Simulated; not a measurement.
# PtLi2, r2SCAN: a self-consistent calculation at fixed positions

Program: an electronic-structure code (development build), plane waves with its own PAW datasets. The cell is strained, with displaced atoms. It was generated, and needn't be a real material.

## Input

Lengths are in Å, energies in eV and positions fractional. Keys for the starting density, mixing and convergence are left out.

```yaml
crystal:
  lattice:
    - [2.083201, 3.620344, 0.005839]
    - [-2.08879, 3.623571, 0.004066]
    - [0.001127, 0.003635, 2.659721]
  atoms:
    - { symbol: Pt, position: [0.001331, 0.001576, 0.002288] }
    - { symbol: Li, position: [0.333527, 0.331168, 0.478725] }
    - { symbol: Li, position: [0.664691, 0.678833, 0.495034] }
kpoints:
  mp_grid: { grid: [5, 5, 7], shift: [0.0, 0.5, 0.5] }
magnetization:
  spin_polarized: false
scf:
  occupations: { method: fermi_dirac }
  lower_state_search: "off"
hamiltonian:
  pseudopotentials: { kind: paw }
  xc: r2scan
basis:
  ecutwfc: 500
```

## Result

- Free energy: -12948.7820 eV per cell, -4316.2607 eV per atom (its zero depends on the PAW datasets)
- Energy extrapolated to zero smearing: -12948.7745 eV per cell
- Valence electrons: 24
- k-points at the start of the run: 88
- Spin: not polarised

Electrons near each atom are the smooth valence density's integral over a sphere (radii in Å: Pt 1.40, Li 1.40). The spheres may overlap, only waves up to 11 Å⁻¹ are summed, and the values aren't ionic charges.

| Atom | Electrons |
|---|---|
| Pt 1 | 17.06 |
| Li 2 | 2.95 |
| Li 3 | 2.95 |

Long-wave Fourier components of the smooth valence density, as its integral over the cell times exp(-iG·r), in electrons:

| h k l | d, Å | Re | Im |
|---|---|---|---|
| 1 1 0 | 3.622 | 10.5 | -0.17 |
| 0 1 0 | 3.618 | 10.8 | -0.06 |
| 1 0 0 | 3.613 | 10.6 | -0.12 |
| 0 0 1 | 2.660 | 6.13 | -0.43 |
| 1 1 1 | 2.147 | 8.95 | -0.14 |
| 1 0 1 | 2.144 | 8.58 | -0.04 |
| 0 1 1 | 2.143 | 8.43 | -0.11 |
| 0 1 -1 | 2.142 | 8.70 | -0.14 |
| 1 1 -1 | 2.141 | 8.65 | -0.19 |
| 1 0 -1 | 2.140 | 8.84 | -0.09 |
| 1 2 0 | 2.091 | 9.83 | -0.36 |
| 2 1 0 | 2.088 | 9.82 | -0.24 |
| 1 -1 0 | 2.086 | 9.81 | 0.12 |
| 2 2 0 | 1.811 | 3.98 | -0.13 |

This state isn't known to be the ground state.
